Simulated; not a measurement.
# Pr3InO, a composed functional: a self-consistent calculation at fixed positions

Program: an electronic-structure code (development build), plane waves with its own PAW datasets. The cell matches entry 2215687 of the Crystallography Open Database, at 1.049 times its volume per atom.

## Input

Lengths are in Å, energies in eV and positions fractional. Keys for the starting density, mixing and convergence are left out.

```yaml
crystal:
  lattice:
    - [5.061854, 0.0, 0.0]
    - [0.0, 5.061854, 0.0]
    - [0.0, 0.0, 5.061854]
  atoms:
    - { symbol: Pr, position: [0.0, 0.5, 0.5], spin: 2.0 }
    - { symbol: Pr, position: [0.5, 0.0, 0.5], spin: 2.0 }
    - { symbol: Pr, position: [0.5, 0.5, 0.0], spin: 2.0 }
    - { symbol: In, position: [0.0, 0.0, 0.0] }
    - { symbol: O, position: [0.5, 0.5, 0.5] }
kpoints:
  mp_grid: { grid: [2, 2, 2], shift: [0, 0, 0] }
magnetization:
  spin_polarized: true
scf:
  occupations: { method: fermi_dirac, width: 0.1229 }
hamiltonian:
  pseudopotentials: { kind: paw }
  xc: { preset: r2scan0, exx: 0.095 }
basis:
  ecutwfc: 500
```

## Result

The hybrid ran on the mesh above. Its free energy and density were then corrected to a 4×4×4 mesh, by adding the change that an r2SCAN run showed between the two meshes.

- Free energy: -27029.9892 eV per cell, -5405.9978 eV per atom (its zero depends on the PAW datasets)
- Valence electrons: 58
- Spin: collinear
- Total spin moment of the cell: about 7.3 μB

Electrons near each atom are the smooth valence density's integral over a sphere (radii in Å: Pr 1.40, In 1.40, O 0.95). The spheres may overlap, only waves up to 11 Å⁻¹ are summed, and the values aren't ionic charges. The spin moments are the program's own, from other spheres that don't overlap.

| Atom | Electrons | Spin moment, μB |
|---|---|---|
| Pr 1 | 10.44 | 2.10 |
| Pr 2 | 10.44 | 2.10 |
| Pr 3 | 10.44 | 2.10 |
| In 4 | 11.50 | -0.05 |
| O 5 | 5.70 | -0.03 |

Long-wave Fourier components of the smooth valence density, as its integral over the cell times exp(-iG·r), in electrons:

| h k l | d, Å | Re | Im |
|---|---|---|---|
| 0 0 1 | 5.062 | -4.04 | 0.00 |
| 0 1 0 | 5.062 | -4.04 | 0.00 |
| 1 0 0 | 5.062 | -4.04 | 0.00 |
| 0 1 1 | 3.579 | 6.71 | 0.00 |
| 0 1 -1 | 3.579 | 6.71 | 0.00 |
| 1 0 1 | 3.579 | 6.71 | 0.00 |
| 1 0 -1 | 3.579 | 6.71 | 0.00 |
| 1 1 0 | 3.579 | 6.71 | 0.00 |
| 1 -1 0 | 3.579 | 6.71 | 0.00 |
| 1 1 1 | 2.922 | 19.0 | 0.00 |
| 1 1 -1 | 2.922 | 19.0 | 0.00 |
| 1 -1 1 | 2.922 | 19.0 | 0.00 |
| 1 -1 -1 | 2.922 | 19.0 | 0.00 |
| 0 0 2 | 2.531 | 23.2 | 0.00 |

This state isn't known to be the ground state. A hybrid can settle in a wrong state on a partly filled d or f shell, so these values are doubtful.
